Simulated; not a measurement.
# SmS, a composed functional: a self-consistent calculation at fixed positions

Program: an electronic-structure code (development build), plane waves with its own PAW datasets. The cell is a known structure type with other elements put in, at an estimated volume. It was generated, and needn't be a real material.

## Input

Lengths are in Å, energies in eV and positions fractional. Keys for the starting density, mixing and convergence are left out.

```yaml
crystal:
  lattice:
    - [0.0, 2.899159, 2.899159]
    - [2.899159, 0.0, 2.899159]
    - [2.899159, 2.899159, 0.0]
  atoms:
    - { symbol: Sm, position: [0.0, 0.0, 0.0] }
    - { symbol: S, position: [0.5, 0.5, 0.5] }
kpoints:
  mp_grid: { grid: [5, 5, 5], shift: [0.0, 0.0, 0.0] }
magnetization:
  spin_polarized: false
scf:
  occupations: { method: fermi_dirac }
  lower_state_search: standard
hamiltonian:
  pseudopotentials: { kind: paw }
  xc: { exchange: r2scan, correlation: pbe }
basis:
  ecutwfc: 500
```

## Result

- Free energy: -9163.1843 eV per cell, -4581.5921 eV per atom (its zero depends on the PAW datasets)
- Energy extrapolated to zero smearing: -9163.1367 eV per cell
- Valence electrons: 22
- k-points at the start of the run: 63 (the crystal's symmetry wasn't imposed)
- Spin: not polarised

Electrons near each atom are the smooth valence density's integral over a sphere (radii in Å: Sm 1.40, S 1.32). The spheres may overlap, only waves up to 11 Å⁻¹ are summed, and the values aren't ionic charges.

| Atom | Electrons |
|---|---|
| Sm 1 | 13.72 |
| S 2 | 5.47 |

Long-wave Fourier components of the smooth valence density, as its integral over the cell times exp(-iG·r), in electrons:

| h k l | d, Å | Re | Im |
|---|---|---|---|
| 0 1 0 | 3.348 | 6.43 | 0.00 |
| 1 0 0 | 3.348 | 6.42 | 0.00 |
| 1 1 1 | 3.348 | 6.42 | 0.00 |
| 0 0 1 | 3.348 | 6.42 | 0.00 |
| 0 1 1 | 2.899 | 11.0 | 0.00 |
| 1 0 1 | 2.899 | 11.0 | 0.00 |
| 1 1 0 | 2.899 | 11.0 | 0.00 |
| 1 1 2 | 2.050 | 6.24 | 0.00 |
| 1 -1 0 | 2.050 | 6.24 | 0.00 |
| 0 1 -1 | 2.050 | 6.24 | 0.00 |
| 1 0 -1 | 2.050 | 6.24 | 0.00 |
| 1 2 1 | 2.050 | 6.24 | 0.00 |
| 2 1 1 | 2.050 | 6.24 | 0.00 |
| 0 2 1 | 1.748 | 3.69 | 0.00 |

This state isn't known to be the ground state.
